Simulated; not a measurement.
# Zn2CaSb2, PBE: a self-consistent calculation at fixed positions

Program: an electronic-structure code (development build), plane waves with its own PAW datasets. The cell is a slab in vacuum. It was generated, and needn't be a real material.

## Input

Lengths are in Å, energies in eV and positions fractional. Keys for the starting density, mixing and convergence are left out.

```yaml
crystal:
  lattice:
    - [4.390646, 0.0, 0.0]
    - [-0.017888, 7.271696, 0.0]
    - [0.0, 0.0, 19.38941401]
  atoms:
    - { symbol: Zn, position: [0.899849, 0.637588, 0.50171598] }
    - { symbol: Zn, position: [0.426219, 0.365358, 0.43838354] }
    - { symbol: Ca, position: [0.396654, 0.991632, 0.56161646] }
    - { symbol: Sb, position: [0.911016, 0.263912, 0.50162295] }
    - { symbol: Sb, position: [0.416477, 0.735471, 0.43937812] }
kpoints:
  mp_grid: { grid: [4, 3, 1], shift: [0.5, 0.5, 0.0] }
magnetization:
  spin_polarized: false
scf:
  occupations: { method: fermi_dirac }
  lower_state_search: "off"
hamiltonian:
  pseudopotentials: { kind: paw }
  xc: pbe
efield:
  axis: 3
  dipole_correction: true
  amplitude: -0.032
basis:
  ecutwfc: 420
```

## Result

- Free energy: -21423.4105 eV per cell, -4284.6821 eV per atom (its zero depends on the PAW datasets)
- Energy extrapolated to zero smearing: -21423.3963 eV per cell
- Valence electrons: 64
- k-points at the start of the run: 6
- Spin: not polarised

Electrons near each atom are the smooth valence density's integral over a sphere (radii in Å: Zn 1.40, Ca 1.40, Sb 1.40). The spheres may overlap, only waves up to 11 Å⁻¹ are summed, and the values aren't ionic charges.

| Atom | Electrons |
|---|---|
| Zn 1 | 11.22 |
| Zn 2 | 11.15 |
| Ca 3 | 8.38 |
| Sb 4 | 13.21 |
| Sb 5 | 13.17 |

Long-wave Fourier components of the smooth valence density, as its integral over the cell times exp(-iG·r), in electrons:

| h k l | d, Å | Re | Im |
|---|---|---|---|
| 0 0 1 | 19.389 | -60.5 | -6.09 |
| 0 0 2 | 9.695 | 50.8 | 10.9 |
| 0 1 0 | 7.272 | -8.42 | 0.56 |
| 0 1 1 | 6.809 | 10.2 | 5.99 |
| 0 1 -1 | 6.809 | 6.54 | -6.34 |
| 0 0 3 | 6.463 | -37.5 | -13.4 |
| 0 1 2 | 5.817 | -11.2 | -11.8 |
| 0 1 -2 | 5.817 | -4.99 | 10.2 |
| 0 0 4 | 4.847 | 23.5 | 13.5 |
| 0 1 3 | 4.831 | 11.3 | 15.8 |
| 0 1 -3 | 4.831 | 4.03 | -11.7 |
| 1 0 0 | 4.391 | -6.58 | -2.48 |
| 1 0 1 | 4.282 | 2.48 | 6.49 |
| 1 0 -1 | 4.282 | 7.12 | -3.62 |

This state isn't known to be the ground state.
